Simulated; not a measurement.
# Zn2CeAg2, r2SCANh: a self-consistent calculation at fixed positions

Program: an electronic-structure code (development build), plane waves with its own PAW datasets. The cell is a known structure type with other elements put in, at an estimated volume. It was generated, and needn't be a real material.

## Input

Lengths are in Å, energies in eV and positions fractional. Keys for the starting density, mixing and convergence are left out.

```yaml
crystal:
  lattice:
    - [0.0, 4.265687, 0.0]
    - [4.265687, 0.0, 0.0]
    - [2.132843, 2.132843, -5.343408]
  atoms:
    - { symbol: Zn, position: [0.378, 0.378, 0.244] }
    - { symbol: Zn, position: [0.622, 0.622, 0.756] }
    - { symbol: Ce, position: [0.0, 0.0, 0.0] }
    - { symbol: Ag, position: [0.75, 0.25, 0.5] }
    - { symbol: Ag, position: [0.25, 0.75, 0.5] }
kpoints:
  mp_grid: { grid: [3, 3, 2], shift: [0, 0, 0] }
magnetization:
  spin_polarized: false
scf:
  occupations: { method: fermi_dirac }
hamiltonian:
  pseudopotentials: { kind: paw }
  xc: r2scanh
basis:
  ecutwfc: 500
```

## Result

The hybrid ran on the mesh above. Its free energy and density were then corrected to a 5×5×4 mesh, by adding the change that an r2SCAN run showed between the two meshes.

- Free energy: -28446.9897 eV per cell, -5689.3979 eV per atom (its zero depends on the PAW datasets)
- Valence electrons: 74
- k-points at the start of the run: 8
- Spin: not polarised

Electrons near each atom are the smooth valence density's integral over a sphere (radii in Å: Zn 1.40, Ce 1.40, Ag 1.40). The spheres may overlap, only waves up to 11 Å⁻¹ are summed, and the values aren't ionic charges.

| Atom | Electrons |
|---|---|
| Zn 1 | 11.51 |
| Zn 2 | 11.51 |
| Ce 3 | 9.13 |
| Ag 4 | 18.30 |
| Ag 5 | 18.30 |

Long-wave Fourier components of the smooth valence density, as its integral over the cell times exp(-iG·r), in electrons:

| h k l | d, Å | Re | Im |
|---|---|---|---|
| 0 0 1 | 5.343 | -23.7 | 0.00 |
| 0 1 0 | 3.962 | -7.36 | 0.00 |
| 1 0 0 | 3.962 | -7.36 | 0.00 |
| 0 1 1 | 3.962 | -7.35 | 0.00 |
| 1 0 1 | 3.962 | -7.35 | 0.00 |
| 1 -1 0 | 3.016 | -4.02 | 0.00 |
| 1 1 1 | 3.016 | -4.04 | 0.00 |
| 0 1 -1 | 2.734 | 14.4 | 0.00 |
| 1 0 -1 | 2.734 | 14.4 | 0.00 |
| 0 1 2 | 2.734 | 14.4 | 0.00 |
| 1 0 2 | 2.734 | 14.4 | 0.00 |
| 0 0 2 | 2.672 | 10.8 | 0.00 |
| 1 1 0 | 2.627 | 26.7 | 0.00 |
| 1 -1 1 | 2.627 | 26.7 | 0.00 |

This state isn't known to be the ground state.
